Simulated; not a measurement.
# Ca4C6Li2H2, PBE: a self-consistent calculation at fixed positions

Program: an electronic-structure code (development build), plane waves with its own PAW datasets. The cell is strained, with displaced atoms. It was generated, and needn't be a real material.

## Input

Lengths are in Å, energies in eV and positions fractional. Keys for the starting density, mixing and convergence are left out.

```yaml
crystal:
  lattice:
    - [6.914943, 0.004526, 0.043639]
    - [0.004526, 7.008547, -0.073287]
    - [0.023994, -0.040295, 3.910323]
  atoms:
    - { symbol: Ca, position: [0.174888, 0.671639, 0.494643] }
    - { symbol: Ca, position: [0.322633, 0.169089, 0.505771] }
    - { symbol: Ca, position: [0.848381, 0.320186, 0.512125] }
    - { symbol: Ca, position: [0.6914, 0.805255, 0.482324] }
    - { symbol: C, position: [0.622203, 0.135695, 0.011641] }
    - { symbol: C, position: [0.883675, 0.643549, 0.996821] }
    - { symbol: C, position: [0.377197, 0.867735, 0.006282] }
    - { symbol: C, position: [0.123098, 0.366316, 0.001499] }
    - { symbol: C, position: [0.982027, 0.523872, 0.980151] }
    - { symbol: C, position: [0.499311, 0.989581, 0.978086] }
    - { symbol: Li, position: [0.992047, 0.973857, 0.986194] }
    - { symbol: Li, position: [0.511019, 0.518808, 0.020042] }
    - { symbol: H, position: [0.991479, 0.998475, 0.487808] }
    - { symbol: H, position: [0.490984, 0.489225, 0.487938] }
kpoints:
  mp_grid: { grid: [3, 3, 5], shift: [0.5, 0.5, 0.5] }
magnetization:
  spin_polarized: false
scf:
  occupations: { method: fermi_dirac }
  lower_state_search: "off"
hamiltonian:
  pseudopotentials: { kind: paw }
  xc: pbe
basis:
  ecutwfc: 420
```

## Result

- Free energy: -9213.4462 eV per cell, -658.1033 eV per atom (its zero depends on the PAW datasets)
- Energy extrapolated to zero smearing: -9213.4459 eV per cell
- Valence electrons: 72
- k-points at the start of the run: 23
- Spin: not polarised

Electrons near each atom are the smooth valence density's integral over a sphere (radii in Å: Ca 1.40, C 1.06, Li 1.40, H 0.66). The spheres may overlap, only waves up to 11 Å⁻¹ are summed, and the values aren't ionic charges.

| Atom | Electrons |
|---|---|
| Ca 1 | 8.49 |
| Ca 2 | 8.45 |
| Ca 3 | 8.48 |
| Ca 4 | 8.49 |
| C 5 | 4.05 |
| C 6 | 4.79 |
| C 7 | 4.38 |
| C 8 | 3.82 |
| C 9 | 5.10 |
| C 10 | 4.96 |
| Li 11 | 2.72 |
| Li 12 | 2.68 |
| H 13 | 0.65 |
| H 14 | 0.64 |

Long-wave Fourier components of the smooth valence density, as its integral over the cell times exp(-iG·r), in electrons:

| h k l | d, Å | Re | Im |
|---|---|---|---|
| 0 1 0 | 7.007 | -0.42 | 1.81 |
| 1 0 0 | 6.915 | 2.06 | 0.16 |
| 1 1 0 | 4.926 | -13.6 | -0.38 |
| 1 -1 0 | 4.918 | -11.3 | -0.43 |
| 0 0 1 | 3.909 | -6.49 | 0.00 |
| 0 2 0 | 3.504 | -6.94 | -1.74 |
| 2 0 0 | 3.457 | -3.05 | 2.33 |
| 0 1 -1 | 3.445 | -0.70 | 1.07 |
| 1 0 1 | 3.421 | -1.07 | 1.75 |
| 1 0 -1 | 3.385 | -1.57 | -0.22 |
| 0 1 1 | 3.384 | 1.81 | 1.06 |
| 1 2 0 | 3.127 | -9.68 | -0.30 |
| 1 -2 0 | 3.123 | 7.68 | -2.58 |
| 2 1 0 | 3.102 | 7.96 | -0.20 |

This state isn't known to be the ground state.
